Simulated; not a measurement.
# Au2Ge2Ca, PBE: a self-consistent calculation at fixed positions

Program: an electronic-structure code (development build), plane waves with its own PAW datasets. The cell is a known structure type with other elements put in, then strained and with its atoms displaced. It was generated, and needn't be a real material.

## Input

Lengths are in Å, energies in eV and positions fractional. Keys for the starting density, mixing and convergence are left out.

```yaml
crystal:
  lattice:
    - [0.00351, 4.232607, -0.001919]
    - [4.217387, 0.00351, 0.000923]
    - [2.109283, 2.120481, -5.312364]
  atoms:
    - { symbol: Au, position: [0.757093, 0.257872, 0.496975] }
    - { symbol: Au, position: [0.256409, 0.74566, 0.494148] }
    - { symbol: Ge, position: [0.389145, 0.38883, 0.216848] }
    - { symbol: Ge, position: [0.61246, 0.608806, 0.780997] }
    - { symbol: Ca, position: [0.00219, 0.007374, 0.999129] }
kpoints:
  mp_grid: { grid: [5, 5, 4], shift: [0.0, 0.0, 0.5] }
magnetization:
  spin_polarized: false
scf:
  occupations: { method: fermi_dirac }
  lower_state_search: "off"
hamiltonian:
  pseudopotentials: { kind: paw }
  xc: pbe
basis:
  ecutwfc: 420
```

## Result

- Free energy: -36707.3074 eV per cell, -7341.4615 eV per atom (its zero depends on the PAW datasets)
- Energy extrapolated to zero smearing: -36707.2868 eV per cell
- Valence electrons: 76
- k-points at the start of the run: 50
- Spin: not polarised

Electrons near each atom are the smooth valence density's integral over a sphere (radii in Å: Au 1.40, Ge 1.40, Ca 1.40). The spheres may overlap, only waves up to 11 Å⁻¹ are summed, and the values aren't ionic charges.

| Atom | Electrons |
|---|---|
| Au 1 | 18.07 |
| Au 2 | 18.07 |
| Ge 3 | 13.30 |
| Ge 4 | 13.27 |
| Ca 5 | 8.47 |

Long-wave Fourier components of the smooth valence density, as its integral over the cell times exp(-iG·r), in electrons:

| h k l | d, Å | Re | Im |
|---|---|---|---|
| 0 0 1 | 5.312 | -19.4 | -0.82 |
| 1 0 1 | 3.933 | -10.9 | -0.08 |
| 1 0 0 | 3.931 | -10.0 | -0.01 |
| 0 1 0 | 3.920 | -11.3 | -0.43 |
| 0 1 1 | 3.919 | -9.06 | -0.51 |
| 1 1 1 | 2.990 | 1.50 | 0.47 |
| 1 -1 0 | 2.985 | 1.51 | 0.68 |
| 1 0 2 | 2.717 | 13.7 | 0.06 |
| 1 0 -1 | 2.715 | 13.9 | -0.21 |
| 0 1 -1 | 2.713 | 14.2 | -0.28 |
| 0 1 2 | 2.711 | 12.2 | -0.06 |
| 0 0 2 | 2.656 | 9.16 | 0.99 |
| 1 1 2 | 2.606 | 29.2 | -0.13 |
| 1 1 0 | 2.605 | 28.3 | -1.38 |

This state isn't known to be the ground state.
